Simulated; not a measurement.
# Mo2Ta2N2, PBEsol with spin-orbit coupling: a self-consistent calculation at fixed positions

Program: an electronic-structure code (development build), plane waves with its own PAW datasets. The cell is strained, with displaced atoms. It was generated, and needn't be a real material.

## Input

Lengths are in Å, energies in eV and positions fractional. Keys for the starting density, mixing and convergence are left out.

```yaml
crystal:
  lattice:
    - [3.150712, -0.039319, 0.029412]
    - [-0.039319, 3.169952, 0.008359]
    - [0.07446, 0.021161, 7.984786]
  atoms:
    - { symbol: Mo, position: [0.005306, 0.501913, 0.900566], spin: 2, spin_axis: [0.00932, 0.00265, 0.99995] }
    - { symbol: Mo, position: [0.489631, 0.994031, 0.097529], spin: 2, spin_axis: [0.00932, 0.00265, 0.99995] }
    - { symbol: Ta, position: [0.000554, 0.496991, 0.331947] }
    - { symbol: Ta, position: [0.502809, 0.0042, 0.669716] }
    - { symbol: "N", position: [0.995633, 0.505534, 0.616989] }
    - { symbol: "N", position: [0.507031, 0.997181, 0.384466] }
kpoints:
  mp_grid: { grid: [6, 6, 3], shift: [0.5, 0.5, 0.0] }
magnetization:
  noncollinear: true
  spin_orbit: true
scf:
  occupations: { method: fermi_dirac }
hamiltonian:
  pseudopotentials: { kind: paw_fr }
  xc: pbesol
total_charge: 1
basis:
  ecutwfc: 420
```

## Result

- Free energy: -30234.7995 eV per cell, -5039.1333 eV per atom (its zero depends on the PAW datasets)
- Energy extrapolated to zero smearing: -30234.7692 eV per cell
- Valence electrons: 63
- k-points at the start of the run: 108
- Spin: spinor wavefunctions, with every site's spin moment under 0.01 μB

Electrons near each atom are the smooth valence density's integral over a sphere (radii in Å: Mo 1.40, Ta 1.40, N 1.02). The spheres may overlap, only waves up to 11 Å⁻¹ are summed, and the values aren't ionic charges.

| Atom | Electrons |
|---|---|
| Mo 1 | 12.65 |
| Mo 2 | 12.62 |
| Ta 3 | 11.11 |
| Ta 4 | 11.13 |
| N 5 | 4.89 |
| N 6 | 4.88 |

Long-wave Fourier components of the smooth valence density, as its integral over the cell times exp(-iG·r), in electrons:

| h k l | d, Å | Re | Im |
|---|---|---|---|
| 0 0 1 | 7.984 | 2.47 | 0.22 |
| 0 0 2 | 3.992 | -1.63 | 0.17 |
| 0 1 0 | 3.169 | 0.00 | 0.28 |
| 1 0 0 | 3.150 | 0.02 | -0.45 |
| 0 1 1 | 2.951 | 0.20 | -1.65 |
| 1 0 1 | 2.949 | -0.30 | 1.12 |
| 0 1 -1 | 2.940 | -0.03 | 2.28 |
| 1 0 -1 | 2.911 | 0.14 | -2.78 |
| 0 0 3 | 2.661 | 10.6 | -0.29 |
| 1 0 2 | 2.495 | -0.24 | 14.3 |
| 0 1 2 | 2.489 | 0.26 | -14.2 |
| 0 1 -2 | 2.475 | -0.07 | 14.6 |
| 1 0 -2 | 2.450 | 0.04 | -14.3 |
| 1 -1 0 | 2.262 | -24.2 | 0.03 |

This state isn't known to be the ground state.
